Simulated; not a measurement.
# N7Fe2P2, a composed functional: a self-consistent calculation at fixed positions

Program: an electronic-structure code (development build), plane waves with its own PAW datasets. The cell is a known structure type with other elements put in, at an estimated volume. It was generated, and needn't be a real material.

## Input

Lengths are in Å, energies in eV and positions fractional. Keys for the starting density, mixing and convergence are left out.

```yaml
crystal:
  lattice:
    - [3.24118203, 4.13512906, 0.0]
    - [3.24118203, -4.13512906, 0.0]
    - [1.0958896, 0.0, -4.36936331]
  atoms:
    - { symbol: "N", position: [0.0, 0.0, 0.0] }
    - { symbol: "N", position: [0.388, 0.078, 0.29] }
    - { symbol: "N", position: [0.922, 0.612, 0.71] }
    - { symbol: "N", position: [0.612, 0.922, 0.71] }
    - { symbol: "N", position: [0.078, 0.388, 0.29] }
    - { symbol: Fe, position: [0.306, 0.694, 0.5] }
    - { symbol: Fe, position: [0.694, 0.306, 0.5] }
    - { symbol: P, position: [0.217, 0.217, 0.105] }
    - { symbol: P, position: [0.783, 0.783, 0.895] }
    - { symbol: "N", position: [0.405, 0.405, 0.778] }
    - { symbol: "N", position: [0.595, 0.595, 0.222] }
kpoints:
  mp_grid: { grid: [4, 4, 4], shift: [0.5, 0.5, 0.0] }
magnetization:
  spin_polarized: false
scf:
  occupations: { method: cold, width: 0.0792 }
  lower_state_search: "off"
hamiltonian:
  pseudopotentials: { kind: paw }
  xc: { exchange: r2scan, correlation: pbe }
basis:
  ecutwfc: 500
```

## Result

- Free energy: -13176.2724 eV per cell, -1197.8429 eV per atom (its zero depends on the PAW datasets)
- Energy extrapolated to zero smearing: -13176.2748 eV per cell
- Valence electrons: 77
- k-points at the start of the run: 22
- Spin: not polarised

Electrons near each atom are the smooth valence density's integral over a sphere (radii in Å: N 1.02, Fe 1.40, P 1.39). The spheres may overlap, only waves up to 11 Å⁻¹ are summed, and the values aren't ionic charges.

| Atom | Electrons |
|---|---|
| N 1 | 5.35 |
| N 2 | 5.06 |
| N 3 | 5.06 |
| N 4 | 5.06 |
| N 5 | 5.06 |
| Fe 6 | 15.88 |
| Fe 7 | 15.88 |
| P 8 | 8.37 |
| P 9 | 8.37 |
| N 10 | 4.93 |
| N 11 | 4.93 |

Long-wave Fourier components of the smooth valence density, as its integral over the cell times exp(-iG·r), in electrons:

| h k l | d, Å | Re | Im |
|---|---|---|---|
| 0 1 0 | 5.005 | -9.89 | 0.00 |
| 1 0 0 | 5.005 | -9.89 | 0.00 |
| 0 0 1 | 4.369 | -20.5 | 0.00 |
| 1 -1 0 | 4.135 | -8.37 | 0.00 |
| 0 1 1 | 3.662 | 5.06 | 0.00 |
| 1 0 1 | 3.662 | 5.06 | 0.00 |
| 1 1 0 | 3.144 | 12.3 | 0.00 |
| 0 1 -1 | 3.015 | 16.2 | 0.00 |
| 1 0 -1 | 3.015 | 16.2 | 0.00 |
| 1 -1 1 | 3.003 | 25.5 | 0.00 |
| 1 -1 -1 | 3.003 | 25.5 | 0.00 |
| 1 1 1 | 2.909 | -26.7 | 0.00 |
| 1 -2 0 | 2.525 | 15.1 | 0.00 |
| 2 -1 0 | 2.525 | 15.1 | 0.00 |

This state isn't known to be the ground state.
